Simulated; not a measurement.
# Li2Be2B2O6, PBE: a self-consistent calculation at fixed positions

Program: an electronic-structure code (development build), plane waves with its own PAW datasets. The cell is strained, with displaced atoms. It was generated, and needn't be a real material.

## Input

Lengths are in Å, energies in eV and positions fractional. Keys for the starting density, mixing and convergence are left out.

```yaml
crystal:
  lattice:
    - [4.512213, -0.037879, 0.057927]
    - [2.180979, 3.960467, 0.017498]
    - [1.831045, 1.418681, 5.511599]
  atoms:
    - { symbol: Li, position: [0.722469, 0.137585, 0.167957] }
    - { symbol: Li, position: [0.247778, 0.885413, 0.840736] }
    - { symbol: Be, position: [0.37649, 0.759203, 0.333216] }
    - { symbol: Be, position: [0.604704, 0.311768, 0.640345] }
    - { symbol: B, position: [0.046312, 0.42339, 0.26825] }
    - { symbol: B, position: [0.912705, 0.605146, 0.739879] }
    - { symbol: O, position: [0.092062, 0.680723, 0.213359] }
    - { symbol: O, position: [0.862642, 0.306295, 0.799821] }
    - { symbol: O, position: [0.317123, 0.097691, 0.24699] }
    - { symbol: O, position: [0.60706, 0.920779, 0.750905] }
    - { symbol: O, position: [0.246034, 0.575062, 0.684385] }
    - { symbol: O, position: [0.716298, 0.445508, 0.31457] }
kpoints:
  mp_grid: { grid: [5, 5, 4], shift: [0.0, 0.0, 0.5] }
magnetization:
  spin_polarized: false
scf:
  occupations: { method: fermi_dirac }
  lower_state_search: "off"
hamiltonian:
  pseudopotentials: { kind: paw }
  xc: pbe
basis:
  ecutwfc: 420
```

## Result

- Free energy: -4323.8578 eV per cell, -360.3215 eV per atom (its zero depends on the PAW datasets)
- Energy extrapolated to zero smearing: -4323.8578 eV per cell
- Valence electrons: 52
- k-points at the start of the run: 50
- Spin: not polarised

Electrons near each atom are the smooth valence density's integral over a sphere (radii in Å: Li 1.40, Be 1.31, B 1.15, O 0.95). The spheres may overlap, only waves up to 11 Å⁻¹ are summed, and the values aren't ionic charges.

| Atom | Electrons |
|---|---|
| Li 1 | 4.04 |
| Li 2 | 4.77 |
| Be 3 | 5.19 |
| Be 4 | 4.43 |
| B 5 | 6.13 |
| B 6 | 5.05 |
| O 7 | 6.10 |
| O 8 | 5.94 |
| O 9 | 6.05 |
| O 10 | 5.92 |
| O 11 | 6.00 |
| O 12 | 6.03 |

Long-wave Fourier components of the smooth valence density, as its integral over the cell times exp(-iG·r), in electrons:

| h k l | d, Å | Re | Im |
|---|---|---|---|
| 0 0 1 | 5.491 | -0.56 | -0.28 |
| 1 0 0 | 3.908 | 1.79 | -0.28 |
| 0 1 0 | 3.852 | -4.44 | 0.02 |
| 1 1 1 | 3.737 | -1.11 | 0.32 |
| 0 1 1 | 3.606 | 1.67 | 0.34 |
| 1 1 0 | 3.566 | -0.44 | -1.09 |
| 1 0 1 | 3.490 | -0.89 | -1.18 |
| 1 0 -1 | 2.947 | 4.78 | 1.82 |
| 0 1 -1 | 2.837 | 6.64 | -1.53 |
| 1 1 2 | 2.764 | 16.1 | 1.86 |
| 0 0 2 | 2.746 | -25.9 | 0.62 |
| 1 1 -1 | 2.565 | 0.51 | -0.87 |
| 0 1 2 | 2.559 | 4.77 | -0.17 |
| 1 0 2 | 2.461 | -6.17 | 0.20 |

This state isn't known to be the ground state.
